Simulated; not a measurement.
# Sb2Mn2, HSE06: a self-consistent calculation at fixed positions

Program: an electronic-structure code (development build), plane waves with its own PAW datasets. The cell is strained, with displaced atoms. It was generated, and needn't be a real material.

## Input

Lengths are in Å, energies in eV and positions fractional. Keys for the starting density, mixing and convergence are left out.

```yaml
crystal:
  lattice:
    - [2.0125, 3.520619, 0.003187]
    - [-2.021618, 3.525883, -0.004645]
    - [0.011016, -0.001183, 5.683515]
  atoms:
    - { symbol: Sb, position: [0.326159, 0.322393, 0.263733] }
    - { symbol: Sb, position: [0.684444, 0.656148, 0.744679] }
    - { symbol: Mn, position: [0.978864, 0.024186, 0.99979], spin: 4.5 }
    - { symbol: Mn, position: [0.997251, 0.998408, 0.507454], spin: 4.5 }
kpoints:
  mp_grid: { grid: [3, 3, 2], shift: [0, 0, 0] }
magnetization:
  spin_polarized: true
scf:
  occupations: { method: gaussian, width: 0.0157 }
hamiltonian:
  pseudopotentials: { kind: paw }
  xc: hse06
basis:
  ecutwfc: 420
```

## Result

The hybrid ran on the mesh above. Its free energy and density were then corrected to a 5×5×3 mesh, by adding the change that a PBE run showed between the two meshes.

- Free energy: -20774.0901 eV per cell, -5193.5225 eV per atom (its zero depends on the PAW datasets)
- Valence electrons: 60
- k-points at the start of the run: 10
- Spin: collinear
- Total spin moment of the cell: about 8.1 μB

Electrons near each atom are the smooth valence density's integral over a sphere (radii in Å: Sb 1.40, Mn 1.40). The spheres may overlap, only waves up to 11 Å⁻¹ are summed, and the values aren't ionic charges. The spin moments are the program's own, from other spheres that don't overlap.

| Atom | Electrons | Spin moment, μB |
|---|---|---|
| Sb 1 | 13.29 | -0.19 |
| Sb 2 | 13.32 | -0.18 |
| Mn 3 | 14.22 | 3.99 |
| Mn 4 | 14.34 | 3.90 |

Long-wave Fourier components of the smooth valence density, as its integral over the cell times exp(-iG·r), in electrons:

| h k l | d, Å | Re | Im |
|---|---|---|---|
| 0 0 1 | 5.684 | -1.52 | 0.68 |
| 1 1 0 | 3.523 | 11.2 | -0.31 |
| 0 1 0 | 3.505 | 12.4 | -2.27 |
| 1 0 0 | 3.497 | 13.8 | 1.97 |
| 1 1 -1 | 2.995 | -13.9 | -1.82 |
| 1 1 1 | 2.994 | 15.1 | 0.13 |
| 0 1 -1 | 2.988 | 15.7 | -0.69 |
| 1 0 1 | 2.983 | -15.5 | 2.61 |
| 0 1 1 | 2.978 | -14.8 | -1.78 |
| 1 0 -1 | 2.974 | 16.3 | 0.58 |
| 0 0 2 | 2.842 | 2.95 | -0.01 |
| 1 1 -2 | 2.212 | 25.1 | 1.57 |
| 1 1 2 | 2.212 | 22.5 | -0.79 |
| 0 1 -2 | 2.211 | 21.4 | 0.19 |

This state isn't known to be the ground state.
